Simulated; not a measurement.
# K2Br6W, r2SCAN: a self-consistent calculation at fixed positions

Program: an electronic-structure code (development build), plane waves with its own PAW datasets. The cell is a known structure type with other elements put in, then strained and with its atoms displaced. It was generated, and needn't be a real material.

## Input

Lengths are in Å, energies in eV and positions fractional. Keys for the starting density, mixing and convergence are left out.

```yaml
crystal:
  lattice:
    - [-0.002572, 5.137684, 5.141698]
    - [5.133634, 0.003377, 5.135749]
    - [5.13614, 5.134241, 0.000871]
  atoms:
    - { symbol: K, position: [0.243458, 0.257992, 0.239626] }
    - { symbol: K, position: [0.744025, 0.744833, 0.739919] }
    - { symbol: Br, position: [0.762507, 0.235433, 0.237782] }
    - { symbol: Br, position: [0.243661, 0.762675, 0.210992] }
    - { symbol: Br, position: [0.262135, 0.741815, 0.74489] }
    - { symbol: Br, position: [0.732358, 0.263116, 0.780882] }
    - { symbol: Br, position: [0.224844, 0.224149, 0.773267] }
    - { symbol: Br, position: [0.740945, 0.757001, 0.272381] }
    - { symbol: W, position: [0.004819, 0.997756, 0.979251] }
kpoints:
  mp_grid: { grid: [3, 3, 3], shift: [0.0, 0.0, 0.0] }
magnetization:
  spin_polarized: false
scf:
  occupations: { method: fermi_dirac }
  lower_state_search: "off"
hamiltonian:
  pseudopotentials: { kind: paw }
  xc: r2scan
basis:
  ecutwfc: 500
```

## Result

- Free energy: -30249.1364 eV per cell, -3361.0152 eV per atom (its zero depends on the PAW datasets)
- Energy extrapolated to zero smearing: -30249.0076 eV per cell
- Valence electrons: 74
- k-points at the start of the run: 14
- Spin: not polarised

Electrons near each atom are the smooth valence density's integral over a sphere (radii in Å: K 1.40, Br 1.40, W 1.40). The spheres may overlap, only waves up to 11 Å⁻¹ are summed, and the values aren't ionic charges.

| Atom | Electrons |
|---|---|
| K 1 | 7.79 |
| K 2 | 7.79 |
| Br 3 | 6.17 |
| Br 4 | 6.23 |
| Br 5 | 6.16 |
| Br 6 | 6.20 |
| Br 7 | 6.30 |
| Br 8 | 6.14 |
| W 9 | 12.53 |

Long-wave Fourier components of the smooth valence density, as its integral over the cell times exp(-iG·r), in electrons:

| h k l | d, Å | Re | Im |
|---|---|---|---|
| 1 0 0 | 5.935 | 11.7 | -0.22 |
| 1 1 1 | 5.931 | 16.2 | 1.47 |
| 0 0 1 | 5.930 | 14.1 | 1.44 |
| 0 1 0 | 5.926 | 12.2 | 0.30 |
| 1 1 0 | 5.138 | 7.59 | -2.44 |
| 0 1 1 | 5.136 | 6.89 | -1.95 |
| 1 0 1 | 5.134 | 7.53 | -2.02 |
| 1 0 -1 | 3.634 | 12.5 | -2.26 |
| 2 1 1 | 3.634 | 12.8 | 0.35 |
| 1 -1 0 | 3.631 | 12.7 | 0.48 |
| 1 1 2 | 3.631 | 12.7 | 1.96 |
| 1 2 1 | 3.631 | 12.6 | 0.12 |
| 0 1 -1 | 3.630 | 12.9 | -2.50 |
| 2 1 0 | 3.100 | 6.24 | -0.77 |

This state isn't known to be the ground state.
